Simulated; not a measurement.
# Ge2Zr6, r2SCAN: a self-consistent calculation at fixed positions

Program: an electronic-structure code (development build), plane waves with its own PAW datasets. The cell is a slab in vacuum. It was generated, and needn't be a real material.

## Input

Lengths are in Å, energies in eV and positions fractional. Keys for the starting density, mixing and convergence are left out.

```yaml
crystal:
  lattice:
    - [4.768906, 0.0, 0.0]
    - [-0.004326, -8.42536, 0.0]
    - [0.0, 0.0, 19.85905693]
  atoms:
    - { symbol: Ge, position: [0.105692, 0.248589, 0.50191082] }
    - { symbol: Ge, position: [0.564399, 0.751755, 0.43434158] }
    - { symbol: Zr, position: [0.579783, 0.244192, 0.56898289] }
    - { symbol: Zr, position: [0.599935, 0.764396, 0.5719837] }
    - { symbol: Zr, position: [0.090321, 0.586595, 0.50254117] }
    - { symbol: Zr, position: [0.566036, 0.090279, 0.4280163] }
    - { symbol: Zr, position: [0.109256, 0.922652, 0.49743623] }
    - { symbol: Zr, position: [0.600841, 0.415298, 0.43493077] }
kpoints:
  mp_grid: { grid: [4, 2, 1], shift: [0.5, 0.5, 0.0] }
magnetization:
  spin_polarized: false
scf:
  occupations: { method: methfessel_paxton, width: 0.0182 }
  lower_state_search: "off"
hamiltonian:
  pseudopotentials: { kind: paw }
  xc: r2scan
efield:
  axis: 3
  dipole_correction: true
basis:
  ecutwfc: 500
```

## Result

- Free energy: -33769.1821 eV per cell, -4221.1478 eV per atom (its zero depends on the PAW datasets)
- Energy extrapolated to zero smearing: -33769.1823 eV per cell
- Valence electrons: 100
- k-points at the start of the run: 4
- Spin: not polarised

Electrons near each atom are the smooth valence density's integral over a sphere (radii in Å: Ge 1.40, Zr 1.40). The spheres may overlap, only waves up to 11 Å⁻¹ are summed, and the values aren't ionic charges.

| Atom | Electrons |
|---|---|
| Ge 1 | 13.12 |
| Ge 2 | 13.00 |
| Zr 3 | 9.89 |
| Zr 4 | 9.90 |
| Zr 5 | 10.01 |
| Zr 6 | 10.04 |
| Zr 7 | 10.05 |
| Zr 8 | 10.05 |

Long-wave Fourier components of the smooth valence density, as its integral over the cell times exp(-iG·r), in electrons:

| h k l | d, Å | Re | Im |
|---|---|---|---|
| 0 0 1 | 19.859 | -92.8 | -5.15 |
| 0 0 2 | 9.930 | 73.6 | 9.22 |
| 0 1 0 | 8.425 | 1.74 | -0.53 |
| 0 1 1 | 7.756 | -0.72 | 0.72 |
| 0 1 -1 | 7.756 | -2.14 | 0.78 |
| 0 0 3 | 6.620 | -48.2 | -11.4 |
| 0 1 2 | 6.424 | -0.93 | -1.42 |
| 0 1 -2 | 6.424 | 2.21 | -1.42 |
| 0 1 3 | 5.205 | 2.86 | 2.61 |
| 0 1 -3 | 5.205 | -2.24 | 2.37 |
| 0 0 4 | 4.965 | 23.4 | 11.4 |
| 1 0 0 | 4.769 | -16.8 | 4.80 |
| 1 0 1 | 4.637 | 14.7 | 1.75 |
| 1 0 -1 | 4.637 | 11.5 | -7.34 |

This state isn't known to be the ground state.
